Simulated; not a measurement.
# AuCrS2, r2SCAN +U: a self-consistent calculation at fixed positions

Program: an electronic-structure code (development build), plane waves with its own PAW datasets. The cell is strained, with displaced atoms. It was generated, and needn't be a real material.

## Input

Lengths are in Å, energies in eV and positions fractional. Keys for the starting density, mixing and convergence are left out.

```yaml
crystal:
  lattice:
    - [1.730391, 3.049837, -0.028462]
    - [-1.742158, 3.056631, 0.013477]
    - [-1.824398, 1.003363, 7.15037]
  atoms:
    - { symbol: Au, position: [0.902759, 0.300504, 0.489091] }
    - { symbol: Cr, position: [0.402025, 0.393403, 0.01258] }
    - { symbol: S, position: [0.932643, 0.057358, 0.838641] }
    - { symbol: S, position: [0.582726, 0.621526, 0.180107] }
kpoints:
  mp_grid: { grid: [6, 6, 3], shift: [0.5, 0.0, 0.5] }
magnetization:
  spin_polarized: true
scf:
  occupations: { method: fermi_dirac }
hamiltonian:
  pseudopotentials: { kind: paw }
  xc: r2scan
  hubbard:
    projectors: all-electron-ortho-atomic
    sites: [{ species: Cr, l: d, u_eff: 4.66 }]
basis:
  ecutwfc: 500
```

## Result

- Free energy: -18354.7818 eV per cell, -4588.6955 eV per atom (its zero depends on the PAW datasets)
- Energy extrapolated to zero smearing: -18354.7706 eV per cell
- Valence electrons: 45
- k-points at the start of the run: 54
- Spin: collinear
- Total spin moment of the cell: about 3.0 μB

Electrons near each atom are the smooth valence density's integral over a sphere (radii in Å: Au 1.40, Cr 1.40, S 1.32). The spheres may overlap, only waves up to 11 Å⁻¹ are summed, and the values aren't ionic charges. The spin moments are the program's own, from other spheres that don't overlap.

| Atom | Electrons | Spin moment, μB |
|---|---|---|
| Au 1 | 17.79 | -0.03 |
| Cr 2 | 14.19 | 2.56 |
| S 3 | 5.62 | -0.14 |
| S 4 | 5.96 | -0.13 |

Eigenvalues of the Hubbard occupation matrices (spin up; spin down):

- Cr 2 3d: 0.55 0.67 0.95 0.96 0.97; 0.06 0.10 0.11 0.19 0.30

Long-wave Fourier components of the smooth valence density, as its integral over the cell times exp(-iG·r), in electrons:

| h k l | d, Å | Re | Im |
|---|---|---|---|
| 0 0 1 | 7.130 | 0.46 | -2.47 |
| 0 0 2 | 3.565 | 19.9 | 0.68 |
| 1 1 0 | 3.025 | 9.54 | -4.61 |
| 0 1 1 | 3.001 | -2.01 | 10.3 |
| 1 0 0 | 2.974 | 1.98 | 3.66 |
| 1 1 1 | 2.932 | -1.40 | 19.8 |
| 1 0 -1 | 2.918 | -16.8 | -14.6 |
| 0 1 0 | 2.895 | -10.2 | -15.5 |
| 1 1 -1 | 2.657 | 2.80 | 16.6 |
| 0 1 2 | 2.653 | -7.52 | -12.1 |
| 1 0 1 | 2.599 | -14.8 | -6.81 |
| 1 0 -2 | 2.491 | 2.98 | -4.87 |
| 1 1 2 | 2.479 | 5.15 | 0.75 |
| 0 1 -1 | 2.448 | -3.55 | 1.08 |

This state isn't known to be the ground state.
